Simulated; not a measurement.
# Zn2Na2Sb2, revPBE with spin-orbit coupling: a self-consistent calculation at fixed positions

Program: an electronic-structure code (development build), plane waves with its own PAW datasets. The cell is strained, with displaced atoms. It was generated, and needn't be a real material.

## Input

Lengths are in Å, energies in eV and positions fractional. Keys for the starting density, mixing and convergence are left out.

```yaml
crystal:
  lattice:
    - [4.287785, 0.035335, 0.008919]
    - [0.035335, 4.361095, 0.045876]
    - [0.015045, 0.077391, 7.33513]
  atoms:
    - { symbol: Zn, position: [0.778533, 0.283436, 0.52848] }
    - { symbol: Zn, position: [0.167115, 0.731383, 0.498821] }
    - { symbol: Na, position: [0.294219, 0.202029, 0.206235] }
    - { symbol: Na, position: [0.722291, 0.780547, 0.877315] }
    - { symbol: Sb, position: [0.235437, 0.362651, 0.670299] }
    - { symbol: Sb, position: [0.749046, 0.790661, 0.282349] }
kpoints:
  mp_grid: { grid: [4, 4, 3], shift: [0.5, 0.5, 0.5] }
magnetization:
  noncollinear: true
  spin_orbit: true
scf:
  occupations: { method: fermi_dirac }
hamiltonian:
  pseudopotentials: { kind: paw_fr }
  xc: revpbe
basis:
  ecutwfc: 420
```

## Result

- Free energy: -22606.5661 eV per cell, -3767.7610 eV per atom (its zero depends on the PAW datasets)
- Energy extrapolated to zero smearing: -22606.5646 eV per cell
- Valence electrons: 72
- k-points at the start of the run: 24
- Spin: spinor wavefunctions, with every site's spin moment under 0.01 μB

Electrons near each atom are the smooth valence density's integral over a sphere (radii in Å: Zn 1.40, Na 1.40, Sb 1.40). The spheres may overlap, only waves up to 11 Å⁻¹ are summed, and the values aren't ionic charges.

| Atom | Electrons |
|---|---|
| Zn 1 | 11.60 |
| Zn 2 | 12.00 |
| Na 3 | 8.36 |
| Na 4 | 8.23 |
| Sb 5 | 13.79 |
| Sb 6 | 13.34 |

Long-wave Fourier components of the smooth valence density, as the integral over the cell of the density times exp(-iG·r), in electrons:

| h k l | d, Å | Re | Im |
|---|---|---|---|
| 0 0 1 | 7.334 | -23.1 | -1.76 |
| 0 1 0 | 4.360 | -4.10 | 2.72 |
| 1 0 0 | 4.287 | 4.30 | 1.35 |
| 0 1 1 | 3.783 | 14.7 | -5.44 |
| 0 1 -1 | 3.714 | 0.16 | 14.7 |
| 1 0 1 | 3.708 | -1.91 | 7.37 |
| 1 0 -1 | 3.695 | -14.3 | 2.94 |
| 0 0 2 | 3.667 | -3.16 | -4.34 |
| 1 1 0 | 3.082 | -14.9 | 9.38 |
| 1 -1 0 | 3.032 | 10.5 | 3.99 |
| 1 1 1 | 2.860 | -17.4 | 0.44 |
| 0 1 2 | 2.836 | -24.3 | 8.36 |
| 1 1 -1 | 2.824 | -13.5 | -9.51 |
| 1 -1 -1 | 2.814 | 25.0 | 5.97 |

This state isn't known to be the ground state.
